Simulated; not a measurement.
# Cs2O2Zn2Te6, a composed functional: a self-consistent calculation at fixed positions

Program: an electronic-structure code (development build), plane waves with its own PAW datasets. The cell is a known structure type with other elements put in, at an estimated volume. It was generated, and needn't be a real material.

## Input

Lengths are in Å, energies in eV and positions fractional. Keys for the starting density, mixing and convergence are left out.

```yaml
crystal:
  lattice:
    - [4.179377, 0.0, 0.0]
    - [2.089689, -8.033603, 0.0]
    - [0.0, 0.0, -11.071394]
  atoms:
    - { symbol: Cs, position: [0.74493, 0.51014, 0.75] }
    - { symbol: Cs, position: [0.25507, 0.48986, 0.25] }
    - { symbol: O, position: [0.0, 0.0, 0.0] }
    - { symbol: O, position: [0.0, 0.0, 0.5] }
    - { symbol: Zn, position: [0.46039, 0.07922, 0.75] }
    - { symbol: Zn, position: [0.53961, 0.92078, 0.25] }
    - { symbol: Te, position: [0.37837, 0.24326, 0.94548] }
    - { symbol: Te, position: [0.62163, 0.75674, 0.44548] }
    - { symbol: Te, position: [0.62163, 0.75674, 0.05452] }
    - { symbol: Te, position: [0.37837, 0.24326, 0.55452] }
    - { symbol: Te, position: [0.05891, 0.88218, 0.75] }
    - { symbol: Te, position: [0.94109, 0.11782, 0.25] }
kpoints:
  mp_grid: { grid: [5, 3, 2], shift: [0.5, 0.0, 0.5] }
magnetization:
  spin_polarized: false
scf:
  occupations: { method: gaussian, width: 0.0137 }
  lower_state_search: "off"
hamiltonian:
  pseudopotentials: { kind: paw }
  xc:
    exchange: { pbe: { weight: 1.0, kappa: 0.782, mu: 0.2089 } }
    correlation: lyp
basis:
  ecutwfc: 420
```

## Result

- Free energy: -60865.2676 eV per cell, -5072.1056 eV per atom (its zero depends on the PAW datasets)
- Energy extrapolated to zero smearing: -60865.2660 eV per cell
- Valence electrons: 150
- k-points at the start of the run: 8
- Spin: not polarised

Electrons near each atom are the smooth valence density's integral over a sphere (radii in Å: Cs 1.40, O 0.95, Zn 1.40, Te 1.40). The spheres may overlap, only waves up to 11 Å⁻¹ are summed, and the values aren't ionic charges.

| Atom | Electrons |
|---|---|
| Cs 1 | 6.71 |
| Cs 2 | 6.71 |
| O 3 | 5.24 |
| O 4 | 5.24 |
| Zn 5 | 11.44 |
| Zn 6 | 11.44 |
| Te 7 | 14.00 |
| Te 8 | 14.00 |
| Te 9 | 14.00 |
| Te 10 | 14.00 |
| Te 11 | 14.05 |
| Te 12 | 14.05 |

Long-wave Fourier components of the smooth valence density, as its integral over the cell times exp(-iG·r), in electrons:

| h k l | d, Å | Re | Im |
|---|---|---|---|
| 0 1 0 | 8.034 | 40.6 | 0.00 |
| 0 1 1 | 6.502 | 9.49 | 0.00 |
| 0 1 -1 | 6.502 | -9.49 | 0.00 |
| 0 0 2 | 5.536 | -7.77 | 0.00 |
| 0 1 2 | 4.558 | -13.1 | 0.00 |
| 0 1 -2 | 4.558 | -13.1 | 0.00 |
| 1 0 0 | 4.045 | -20.7 | 0.00 |
| 1 1 0 | 4.045 | -20.7 | 0.00 |
| 0 2 0 | 4.017 | -14.2 | 0.00 |
| 1 0 1 | 3.799 | 14.4 | 0.00 |
| 1 0 -1 | 3.799 | -14.4 | 0.00 |
| 1 1 1 | 3.799 | -14.4 | 0.00 |
| 1 1 -1 | 3.799 | 14.4 | 0.00 |
| 0 2 1 | 3.776 | -3.95 | 0.00 |

This state isn't known to be the ground state.
